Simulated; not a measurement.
# Ho2Cl6, a composed functional: a self-consistent calculation at fixed positions

Program: an electronic-structure code (development build), plane waves with its own PAW datasets. The cell is a known structure type with other elements put in, then strained and with its atoms displaced. It was generated, and needn't be a real material.

## Input

Lengths are in Å, energies in eV and positions fractional. Keys for the starting density, mixing and convergence are left out.

```yaml
crystal:
  lattice:
    - [3.460941, 6.014796, -0.034265]
    - [3.485964, -6.029291, 0.029312]
    - [2.300606, 0.027171, -6.009991]
  atoms:
    - { symbol: Ho, position: [0.165069, 0.799603, 0.013933] }
    - { symbol: Ho, position: [0.846721, 0.200235, 0.962231] }
    - { symbol: Cl, position: [0.258348, 0.283023, 0.721248] }
    - { symbol: Cl, position: [0.757769, 0.759551, 0.238781] }
    - { symbol: Cl, position: [0.397006, 0.034352, 0.264256] }
    - { symbol: Cl, position: [0.97615, 0.607321, 0.743312] }
    - { symbol: Cl, position: [0.530257, 0.877872, 0.744964] }
    - { symbol: Cl, position: [0.063681, 0.439369, 0.231206] }
kpoints:
  mp_grid: { grid: [3, 3, 3], shift: [0.5, 0.0, 0.0] }
magnetization:
  spin_polarized: false
scf:
  occupations: { method: fermi_dirac }
  lower_state_search: standard
hamiltonian:
  pseudopotentials: { kind: paw }
  xc: { exchange: r2scan, correlation: pbesol }
basis:
  ecutwfc: 500
```

## Result

- Free energy: -29215.8659 eV per cell, -3651.9832 eV per atom (its zero depends on the PAW datasets)
- Energy extrapolated to zero smearing: -29215.5026 eV per cell
- Valence electrons: 84
- k-points at the start of the run: 14
- Spin: not polarised

Electrons near each atom are the smooth valence density's integral over a sphere (radii in Å: Ho 1.40, Cl 1.28). The spheres may overlap, only waves up to 11 Å⁻¹ are summed, and the values aren't ionic charges.

| Atom | Electrons |
|---|---|
| Ho 1 | 18.89 |
| Ho 2 | 18.64 |
| Cl 3 | 6.19 |
| Cl 4 | 6.20 |
| Cl 5 | 6.23 |
| Cl 6 | 6.32 |
| Cl 7 | 6.25 |
| Cl 8 | 6.35 |

Long-wave Fourier components of the smooth valence density, as the integral over the cell of the density times exp(-iG·r), in electrons:

| h k l | d, Å | Re | Im |
|---|---|---|---|
| 1 -1 0 | 6.022 | -26.5 | 1.99 |
| 0 0 1 | 6.008 | 34.6 | 2.61 |
| 0 1 0 | 5.729 | 9.99 | 4.51 |
| 1 0 0 | 5.692 | 19.8 | -4.63 |
| 1 0 1 | 5.007 | 18.3 | 0.68 |
| 0 1 1 | 4.995 | 15.1 | 0.08 |
| 1 -1 1 | 4.276 | -26.3 | 0.11 |
| 1 -1 -1 | 4.231 | -15.0 | 2.08 |
| 0 1 -1 | 3.621 | 3.38 | 2.23 |
| 1 0 -1 | 3.598 | 17.8 | -0.30 |
| 1 -2 0 | 3.425 | -27.5 | 1.67 |
| 1 1 1 | 3.410 | 27.3 | 2.01 |
| 2 -1 0 | 3.402 | -29.9 | 3.01 |
| 2 -1 1 | 3.247 | -5.51 | 2.28 |

This state isn't known to be the ground state. Spin polarisation was switched off, and a magnetic state may lie much lower.
